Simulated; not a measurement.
# Cr2O4H2, r2SCAN: a self-consistent calculation at fixed positions

Program: an electronic-structure code (development build), plane waves with its own PAW datasets. The cell matches entry 9015340 of the Crystallography Open Database, at 0.985 times its volume per atom.

## Input

Lengths are in Å, energies in eV and positions fractional. Keys for the starting density, mixing and convergence are left out.

```yaml
crystal:
  lattice:
    - [4.83781295, 0.0, 0.0]
    - [0.0, 4.27555885, 0.0]
    - [0.0, 0.0, 2.94180975]
  atoms:
    - { symbol: Cr, position: [0.0, 0.256, 0.0] }
    - { symbol: Cr, position: [0.5, 0.744, 0.5] }
    - { symbol: O, position: [0.364, 0.469, 0.0] }
    - { symbol: O, position: [0.864, 0.531, 0.5] }
    - { symbol: O, position: [0.667, 0.003, 0.0] }
    - { symbol: O, position: [0.167, 0.997, 0.5] }
    - { symbol: H, position: [0.5275, 0.211, 0.0] }
    - { symbol: H, position: [0.0275, 0.789, 0.5] }
kpoints:
  mp_grid: { grid: [4, 4, 6], shift: [0.5, 0.5, 0.0] }
magnetization:
  spin_polarized: false
scf:
  occupations: { method: cold, width: 0.0886 }
  lower_state_search: "off"
hamiltonian:
  pseudopotentials: { kind: paw }
  xc: r2scan
basis:
  ecutwfc: 500
```

## Result

- Free energy: -9071.8754 eV per cell, -1133.9844 eV per atom (its zero depends on the PAW datasets)
- Energy extrapolated to zero smearing: -9071.8756 eV per cell
- Valence electrons: 54
- k-points at the start of the run: 16
- Spin: not polarised

Electrons near each atom are the smooth valence density's integral over a sphere (radii in Å: Cr 1.40, O 0.95, H 0.66). The spheres may overlap, only waves up to 11 Å⁻¹ are summed, and the values aren't ionic charges.

| Atom | Electrons |
|---|---|
| Cr 1 | 14.10 |
| Cr 2 | 14.10 |
| O 3 | 5.78 |
| O 4 | 5.78 |
| O 5 | 5.88 |
| O 6 | 5.88 |
| H 7 | 0.84 |
| H 8 | 0.84 |

Long-wave Fourier components of the smooth valence density, as the integral over the cell of the density times exp(-iG·r), in electrons:

| h k l | d, Å | Re | Im |
|---|---|---|---|
| 0 1 0 | 4.276 | -0.36 | 0.00 |
| 1 1 0 | 3.204 | -1.02 | -17.0 |
| 1 -1 0 | 3.204 | 1.02 | 17.0 |
| 1 0 1 | 2.514 | 6.49 | 1.02 |
| 1 0 -1 | 2.514 | 6.49 | 1.02 |
| 0 1 1 | 2.424 | 0.00 | -18.3 |
| 0 1 -1 | 2.424 | 0.00 | -18.3 |
| 2 0 0 | 2.419 | 11.8 | 0.67 |
| 1 1 1 | 2.167 | 0.26 | 10.8 |
| 1 1 -1 | 2.167 | 0.26 | 10.8 |
| 1 -1 1 | 2.167 | 0.26 | 10.8 |
| 1 -1 -1 | 2.167 | 0.26 | 10.8 |
| 0 2 0 | 2.138 | -1.96 | 0.00 |
| 2 1 0 | 2.105 | -2.78 | -12.0 |

This state isn't known to be the ground state. Spin polarisation was switched off, and a magnetic state may lie much lower.
